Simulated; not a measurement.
# Li4Dy2, r2SCAN: a self-consistent calculation at fixed positions

Program: an electronic-structure code (development build), plane waves with its own PAW datasets. The cell is a known structure type with other elements put in, at an estimated volume. It was generated, and needn't be a real material.

## Input

Lengths are in Å, energies in eV and positions fractional. Keys for the starting density, mixing and convergence are left out.

```yaml
crystal:
  lattice:
    - [0.0, 4.526149, 4.526149]
    - [4.526149, 0.0, 4.526149]
    - [4.526149, 4.526149, 0.0]
  atoms:
    - { symbol: Li, position: [0.625, 0.625, 0.625] }
    - { symbol: Li, position: [0.125, 0.625, 0.625] }
    - { symbol: Li, position: [0.625, 0.625, 0.125] }
    - { symbol: Li, position: [0.625, 0.125, 0.625] }
    - { symbol: Dy, position: [0.0, 0.0, 0.0] }
    - { symbol: Dy, position: [0.25, 0.25, 0.25] }
kpoints:
  mp_grid: { grid: [4, 4, 4], shift: [0.0, 0.0, 0.0] }
magnetization:
  spin_polarized: false
scf:
  occupations: { method: fermi_dirac }
  lower_state_search: standard
hamiltonian:
  pseudopotentials: { kind: paw }
  xc: r2scan
basis:
  ecutwfc: 500
```

## Result

- Free energy: -22046.8204 eV per cell, -3674.4701 eV per atom (its zero depends on the PAW datasets)
- Energy extrapolated to zero smearing: -22046.3874 eV per cell
- Valence electrons: 52
- k-points at the start of the run: 36 (the crystal's symmetry wasn't imposed)
- Spin: not polarised

Electrons near each atom are the smooth valence density's integral over a sphere (radii in Å: Li 1.40, Dy 1.40). The spheres may overlap, only waves up to 11 Å⁻¹ are summed, and the values aren't ionic charges.

| Atom | Electrons |
|---|---|
| Li 1 | 2.46 |
| Li 2 | 2.45 |
| Li 3 | 2.46 |
| Li 4 | 2.45 |
| Dy 5 | 17.71 |
| Dy 6 | 17.71 |

Long-wave Fourier components of the smooth valence density, as its integral over the cell times exp(-iG·r), in electrons:

| h k l | d, Å | Re | Im |
|---|---|---|---|
| 0 0 1 | 5.226 | 13.1 | -13.1 |
| 0 1 0 | 5.226 | 13.1 | -13.1 |
| 1 0 0 | 5.226 | 13.1 | -13.1 |
| 1 1 1 | 5.226 | 13.1 | 13.1 |
| 1 2 1 | 3.200 | 26.3 | 0.00 |
| 2 1 1 | 3.200 | 26.3 | 0.00 |
| 0 1 -1 | 3.200 | 26.3 | 0.00 |
| 1 0 -1 | 3.200 | 26.3 | 0.00 |
| 1 1 2 | 3.200 | 26.3 | 0.00 |
| 1 -1 0 | 3.200 | 26.3 | 0.00 |
| 0 1 2 | 2.729 | 14.3 | 14.3 |
| 0 2 1 | 2.729 | 14.3 | 14.3 |
| 1 0 2 | 2.729 | 14.3 | 14.3 |
| 1 2 2 | 2.729 | 14.3 | -14.3 |

This state isn't known to be the ground state.
